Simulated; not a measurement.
# P8Zn4, a composed functional: a self-consistent calculation at fixed positions

Program: an electronic-structure code (development build), plane waves with its own PAW datasets. The cell is a known structure type with other elements put in, at an estimated volume, with no exact symmetry. It was generated, and needn't be a real material.

## Input

Lengths are in Å, energies in eV and positions fractional. Keys for the starting density, mixing and convergence are left out.

```yaml
crystal:
  lattice:
    - [9.42157093, 0.00037956, 0.02109148]
    - [0.00020776, 5.14468049, 0.0096328]
    - [0.01101619, 0.00921129, 4.93331224]
  atoms:
    - { symbol: P, position: [0.992097, 0.271786, 0.926606] }
    - { symbol: P, position: [0.009401, 0.721487, 0.439733] }
    - { symbol: P, position: [0.501463, 0.760707, 0.432284] }
    - { symbol: P, position: [0.489223, 0.233865, 0.938214] }
    - { symbol: P, position: [0.114932, 0.440093, 0.586781] }
    - { symbol: P, position: [0.877508, 0.548257, 0.08935] }
    - { symbol: P, position: [0.380822, 0.944313, 0.076317] }
    - { symbol: P, position: [0.624911, 0.04757, 0.582751] }
    - { symbol: Zn, position: [0.152686, 0.1078, 0.255188] }
    - { symbol: Zn, position: [0.847946, 0.88116, 0.761705] }
    - { symbol: Zn, position: [0.344741, 0.596589, 0.760241] }
    - { symbol: Zn, position: [0.654516, 0.397684, 0.265976] }
kpoints:
  mp_grid: { grid: [2, 4, 4], shift: [0.5, 0.0, 0.5] }
magnetization:
  spin_polarized: false
scf:
  occupations: { method: fermi_dirac, width: 0.012 }
  lower_state_search: "off"
hamiltonian:
  pseudopotentials: { kind: paw }
  xc: { exchange: { slater: 0.51, rpbe: 0.49 }, correlation: pbesol }
basis:
  ecutwfc: 420
```

## Result

- Free energy: -18987.0950 eV per cell, -1582.2579 eV per atom (its zero depends on the PAW datasets)
- Energy extrapolated to zero smearing: -18987.0950 eV per cell
- Valence electrons: 88
- k-points at the start of the run: 16
- Spin: not polarised

Electrons near each atom are the smooth valence density's integral over a sphere (radii in Å: P 1.39, Zn 1.40). The spheres may overlap, only waves up to 11 Å⁻¹ are summed, and the values aren't ionic charges.

| Atom | Electrons |
|---|---|
| P 1 | 5.04 |
| P 2 | 5.05 |
| P 3 | 4.90 |
| P 4 | 4.96 |
| P 5 | 5.13 |
| P 6 | 4.98 |
| P 7 | 5.01 |
| P 8 | 4.83 |
| Zn 9 | 11.35 |
| Zn 10 | 11.41 |
| Zn 11 | 11.41 |
| Zn 12 | 11.40 |

Long-wave Fourier components of the smooth valence density, as its integral over the cell times exp(-iG·r), in electrons:

| h k l | d, Å | Re | Im |
|---|---|---|---|
| 1 0 0 | 9.421 | 0.43 | -0.08 |
| 0 1 0 | 5.145 | -1.60 | 0.15 |
| 0 0 1 | 4.933 | 0.03 | 0.22 |
| 2 0 0 | 4.711 | -0.41 | 0.33 |
| 1 1 0 | 4.516 | 6.73 | -0.08 |
| 1 -1 0 | 4.515 | 8.60 | -0.41 |
| 1 0 1 | 4.378 | 0.34 | -0.22 |
| 1 0 -1 | 4.362 | -0.17 | -0.94 |
| 0 1 1 | 3.567 | -16.6 | -4.96 |
| 0 1 -1 | 3.554 | 18.0 | -4.03 |
| 2 1 0 | 3.474 | -22.9 | -0.65 |
| 2 -1 0 | 3.474 | 23.4 | -0.48 |
| 2 0 1 | 3.415 | -29.7 | 10.9 |
| 2 0 -1 | 3.399 | 29.5 | 10.6 |

This state isn't known to be the ground state.
